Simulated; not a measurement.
# FeF6Rb2K, a composed functional: a self-consistent calculation at fixed positions

Program: an electronic-structure code (development build), plane waves with its own PAW datasets. The cell is strained, with displaced atoms. It was generated, and needn't be a real material.

## Input

Lengths are in Å, energies in eV and positions fractional. Keys for the starting density, mixing and convergence are left out.

```yaml
crystal:
  lattice:
    - [0.026048, 4.385072, 4.410476]
    - [4.434152, 0.007225, 4.429299]
    - [4.459995, 4.429739, -0.018619]
  atoms:
    - { symbol: Fe, position: [0.985894, 0.03785, 0.978914] }
    - { symbol: F, position: [0.773515, 0.183281, 0.199031] }
    - { symbol: F, position: [0.228115, 0.785374, 0.189544] }
    - { symbol: F, position: [0.23398, 0.783989, 0.773339] }
    - { symbol: F, position: [0.76459, 0.224304, 0.796397] }
    - { symbol: F, position: [0.215331, 0.225621, 0.758528] }
    - { symbol: F, position: [0.761424, 0.790953, 0.226255] }
    - { symbol: Rb, position: [0.255552, 0.220343, 0.278505] }
    - { symbol: Rb, position: [0.750078, 0.774961, 0.734722] }
    - { symbol: K, position: [0.488187, 0.499158, 0.486766] }
kpoints:
  mp_grid: { grid: [4, 4, 4], shift: [0.0, 0.0, 0.5] }
magnetization:
  spin_polarized: false
scf:
  occupations: { method: fermi_dirac }
  lower_state_search: "off"
hamiltonian:
  pseudopotentials: { kind: paw }
  xc:
    exchange: { pbe: { weight: 1.0, kappa: 0.699, mu: 0.2614 } }
    correlation: { pbe: { weight: 1.0, beta: 0.0899 } }
basis:
  ecutwfc: 420
```

## Result

- Free energy: -17465.9310 eV per cell, -1746.5931 eV per atom (its zero depends on the PAW datasets)
- Energy extrapolated to zero smearing: -17465.7994 eV per cell
- Valence electrons: 85
- k-points at the start of the run: 32
- Spin: not polarised

Electrons near each atom are the smooth valence density's integral over a sphere (radii in Å: Fe 1.40, F 0.96, Rb 1.40, K 1.40). The spheres may overlap, only waves up to 11 Å⁻¹ are summed, and the values aren't ionic charges.

| Atom | Electrons |
|---|---|
| Fe 1 | 17.25 |
| F 2 | 6.82 |
| F 3 | 6.69 |
| F 4 | 6.68 |
| F 5 | 6.74 |
| F 6 | 6.72 |
| F 7 | 6.67 |
| Rb 8 | 7.45 |
| Rb 9 | 7.44 |
| K 10 | 7.93 |

Long-wave Fourier components of the smooth valence density, as its integral over the cell times exp(-iG·r), in electrons:

| h k l | d, Å | Re | Im |
|---|---|---|---|
| 0 0 1 | 5.141 | 13.5 | 1.81 |
| 1 1 1 | 5.112 | 18.5 | -0.01 |
| 0 1 0 | 5.101 | 17.8 | -2.84 |
| 1 0 0 | 5.072 | 11.4 | 0.73 |
| 0 1 1 | 4.434 | 22.4 | -2.38 |
| 1 1 0 | 4.429 | 20.9 | -0.77 |
| 1 0 1 | 4.403 | 21.4 | 6.17 |
| 1 1 2 | 3.143 | 18.4 | 0.18 |
| 0 1 -1 | 3.136 | 15.1 | -2.12 |
| 1 2 1 | 3.134 | 18.0 | -4.57 |
| 1 0 -1 | 3.133 | 15.0 | 0.29 |
| 2 1 1 | 3.110 | 15.1 | 0.93 |
| 1 -1 0 | 3.106 | 15.0 | 5.86 |
| 0 1 2 | 2.682 | 4.50 | -2.29 |

This state isn't known to be the ground state.
